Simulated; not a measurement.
# C2Br6N6Si2, BLYP: a self-consistent calculation at fixed positions

Program: an electronic-structure code (development build), plane waves with its own PAW datasets. The cell is a known structure type with other elements put in, at an estimated volume. It was generated, and needn't be a real material.

## Input

Lengths are in Å, energies in eV and positions fractional. Keys for the starting density, mixing and convergence are left out.

```yaml
crystal:
  lattice:
    - [5.931547, 4.779776, 0.0]
    - [5.931547, -4.779776, 0.0]
    - [0.30106, 0.0, -6.337016]
  atoms:
    - { symbol: C, position: [0.3542, 0.3542, 0.2408] }
    - { symbol: C, position: [0.6458, 0.6458, 0.7592] }
    - { symbol: Br, position: [0.3005, 0.9488, 0.19383] }
    - { symbol: Br, position: [0.0512, 0.6995, 0.80617] }
    - { symbol: Br, position: [0.6995, 0.0512, 0.80617] }
    - { symbol: Br, position: [0.9488, 0.3005, 0.19383] }
    - { symbol: "N", position: [0.37036, 0.37036, 0.0265] }
    - { symbol: "N", position: [0.62964, 0.62964, 0.9735] }
    - { symbol: Br, position: [0.17275, 0.17275, 0.6389] }
    - { symbol: Br, position: [0.82725, 0.82725, 0.3611] }
    - { symbol: Si, position: [0.19175, 0.19175, 0.31805] }
    - { symbol: Si, position: [0.80825, 0.80825, 0.68195] }
    - { symbol: "N", position: [0.52016, 0.29056, 0.3157] }
    - { symbol: "N", position: [0.70944, 0.47984, 0.6843] }
    - { symbol: "N", position: [0.47984, 0.70944, 0.6843] }
    - { symbol: "N", position: [0.29056, 0.52016, 0.3157] }
kpoints:
  mp_grid: { grid: [3, 3, 3], shift: [0.5, 0.5, 0.5] }
magnetization:
  spin_polarized: false
scf:
  occupations: { method: fermi_dirac }
  lower_state_search: "off"
hamiltonian:
  pseudopotentials: { kind: paw }
  xc: blyp
basis:
  ecutwfc: 420
```

## Result

- Free energy: -20845.4689 eV per cell, -1302.8418 eV per atom (its zero depends on the PAW datasets)
- Energy extrapolated to zero smearing: -20845.1854 eV per cell
- Valence electrons: 88
- k-points at the start of the run: 10
- Spin: not polarised

Electrons near each atom are the smooth valence density's integral over a sphere (radii in Å: C 1.06, Br 1.40, N 1.02, Si 1.40). The spheres may overlap, only waves up to 11 Å⁻¹ are summed, and the values aren't ionic charges.

| Atom | Electrons |
|---|---|
| C 1 | 5.46 |
| C 2 | 5.46 |
| Br 3 | 6.25 |
| Br 4 | 6.25 |
| Br 5 | 6.25 |
| Br 6 | 6.25 |
| N 7 | 4.73 |
| N 8 | 4.73 |
| Br 9 | 6.26 |
| Br 10 | 6.26 |
| Si 11 | 4.69 |
| Si 12 | 4.69 |
| N 13 | 4.75 |
| N 14 | 4.75 |
| N 15 | 4.75 |
| N 16 | 4.75 |

Long-wave Fourier components of the smooth valence density, as its integral over the cell times exp(-iG·r), in electrons:

| h k l | d, Å | Re | Im |
|---|---|---|---|
| 0 1 0 | 7.440 | -6.93 | 0.00 |
| 1 0 0 | 7.440 | -6.93 | 0.00 |
| 0 0 1 | 6.337 | 0.10 | 0.00 |
| 1 1 0 | 5.925 | -5.62 | 0.00 |
| 0 1 1 | 4.897 | -18.7 | 0.00 |
| 1 0 1 | 4.897 | -18.7 | 0.00 |
| 1 -1 0 | 4.780 | 19.2 | 0.00 |
| 0 1 -1 | 4.755 | 12.1 | 0.00 |
| 1 0 -1 | 4.755 | 12.1 | 0.00 |
| 1 1 1 | 4.434 | 8.41 | 0.00 |
| 1 1 -1 | 4.229 | -5.71 | 0.00 |
| 1 -1 1 | 3.816 | -2.51 | 0.00 |
| 1 -1 -1 | 3.816 | -2.51 | 0.00 |
| 0 2 0 | 3.720 | -7.87 | 0.00 |

This state isn't known to be the ground state.
